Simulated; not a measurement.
# YBr2Al2, a composed functional: a self-consistent calculation at fixed positions

Program: an electronic-structure code (development build), plane waves with its own PAW datasets. The cell is a known structure type with other elements put in, then strained and with its atoms displaced. It was generated, and needn't be a real material.

## Input

Lengths are in Å, energies in eV and positions fractional. Keys for the starting density, mixing and convergence are left out.

```yaml
crystal:
  lattice:
    - [4.713145, -0.005288, -0.014142]
    - [-2.361152, 3.855563, 0.009422]
    - [-0.02253, 0.004325, 7.151447]
  atoms:
    - { symbol: "Y", position: [0.006936, 0.969912, 0.992154] }
    - { symbol: Br, position: [0.351501, 0.679338, 0.278339] }
    - { symbol: Br, position: [0.661715, 0.376408, 0.732447] }
    - { symbol: Al, position: [0.281897, 0.652019, 0.613978] }
    - { symbol: Al, position: [0.636011, 0.346419, 0.344398] }
kpoints:
  mp_grid: { grid: [3, 3, 2], shift: [0, 0, 0] }
magnetization:
  spin_polarized: false
scf:
  occupations: { method: fermi_dirac, width: 0.1461 }
hamiltonian:
  pseudopotentials: { kind: paw }
  xc: { preset: r2scan0, exx: 0.201 }
basis:
  ecutwfc: 500
```

## Result

The hybrid ran on the mesh above. Its free energy and density were then corrected to a 5×5×3 mesh, by adding the change that an r2SCAN run showed between the two meshes.

- Free energy: -10521.9067 eV per cell, -2104.3813 eV per atom (its zero depends on the PAW datasets)
- Valence electrons: 31
- k-points at the start of the run: 10
- Spin: not polarised

Electrons near each atom are the smooth valence density's integral over a sphere (radii in Å: Y 1.40, Br 1.40, Al 1.40). The spheres may overlap, only waves up to 11 Å⁻¹ are summed, and the values aren't ionic charges.

| Atom | Electrons |
|---|---|
| Y 1 | 8.65 |
| Br 2 | 6.26 |
| Br 3 | 6.19 |
| Al 4 | 1.96 |
| Al 5 | 1.96 |

Long-wave Fourier components of the smooth valence density, as its integral over the cell times exp(-iG·r), in electrons:

| h k l | d, Å | Re | Im |
|---|---|---|---|
| 0 0 1 | 7.151 | 4.61 | 0.16 |
| 1 -1 0 | 4.025 | 2.53 | -2.38 |
| 1 0 0 | 4.016 | 1.01 | -0.33 |
| 0 1 0 | 3.853 | 0.50 | 2.01 |
| 0 0 2 | 3.576 | -1.10 | 1.03 |
| 1 -1 -1 | 3.516 | 1.16 | -2.55 |
| 1 0 -1 | 3.509 | 11.6 | -0.66 |
| 1 -1 1 | 3.499 | 12.3 | -0.66 |
| 1 0 1 | 3.495 | 2.16 | 1.04 |
| 0 1 1 | 3.394 | 11.1 | 0.12 |
| 0 1 -1 | 3.390 | 2.29 | 1.38 |
| 1 -1 -2 | 2.681 | 6.58 | -0.93 |
| 1 0 -2 | 2.677 | 6.28 | -0.64 |
| 1 -1 2 | 2.665 | 5.09 | -0.37 |

This state isn't known to be the ground state.
